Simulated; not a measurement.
# BrTl3Ba2, a composed functional: a self-consistent calculation at fixed positions

Program: an electronic-structure code (development build), plane waves with its own PAW datasets. The cell is a known structure type with other elements put in, at an estimated volume. It was generated, and needn't be a real material.

## Input

Lengths are in Å, energies in eV and positions fractional. Keys for the starting density, mixing and convergence are left out.

```yaml
crystal:
  lattice:
    - [2.568951, 4.449553, 0.0]
    - [-2.568951, 4.449553, 0.0]
    - [0.0, 0.0, 8.712676]
  atoms:
    - { symbol: Br, position: [0.0, 0.0, 0.5] }
    - { symbol: Tl, position: [0.3333, 0.3334, 0.1455] }
    - { symbol: Tl, position: [0.6667, 0.6666, 0.8545] }
    - { symbol: Tl, position: [0.0, 0.0, 0.0] }
    - { symbol: Ba, position: [0.3333, 0.3334, 0.80057] }
    - { symbol: Ba, position: [0.6667, 0.6666, 0.19943] }
kpoints:
  mp_grid: { grid: [4, 4, 2], shift: [0.0, 0.0, 0.0] }
magnetization:
  spin_polarized: false
scf:
  occupations: { method: gaussian, width: 0.0403 }
  lower_state_search: "off"
hamiltonian:
  pseudopotentials: { kind: paw }
  xc: { exchange: r2scan, correlation: pbesol }
basis:
  ecutwfc: 500
```

## Result

- Free energy: -49168.7277 eV per cell, -8194.7880 eV per atom (its zero depends on the PAW datasets)
- Energy extrapolated to zero smearing: -49168.7258 eV per cell
- Valence electrons: 66
- k-points at the start of the run: 14
- Spin: not polarised

Electrons near each atom are the smooth valence density's integral over a sphere (radii in Å: Br 1.40, Tl 1.40, Ba 1.40). The spheres may overlap, only waves up to 11 Å⁻¹ are summed, and the values aren't ionic charges.

| Atom | Electrons |
|---|---|
| Br 1 | 6.05 |
| Tl 2 | 11.51 |
| Tl 3 | 11.51 |
| Tl 4 | 11.45 |
| Ba 5 | 7.52 |
| Ba 6 | 7.52 |

Long-wave Fourier components of the smooth valence density, as its integral over the cell times exp(-iG·r), in electrons:

| h k l | d, Å | Re | Im |
|---|---|---|---|
| 0 0 1 | 8.713 | 25.5 | 0.00 |
| 0 1 0 | 4.450 | -0.86 | 0.00 |
| 1 0 0 | 4.450 | -0.84 | 0.00 |
| 1 1 0 | 4.450 | -0.84 | 0.00 |
| 0 0 2 | 4.356 | 0.33 | 0.00 |
| 0 1 1 | 3.963 | -6.24 | 0.00 |
| 0 1 -1 | 3.963 | 1.29 | 0.00 |
| 1 0 1 | 3.963 | -6.24 | 0.00 |
| 1 0 -1 | 3.963 | 1.30 | 0.00 |
| 1 1 1 | 3.963 | 1.30 | 0.00 |
| 1 1 -1 | 3.963 | -6.24 | 0.00 |
| 0 1 2 | 3.113 | 6.82 | 0.00 |
| 0 1 -2 | 3.113 | 23.3 | 0.00 |
| 1 0 2 | 3.113 | 6.81 | 0.00 |

This state isn't known to be the ground state.
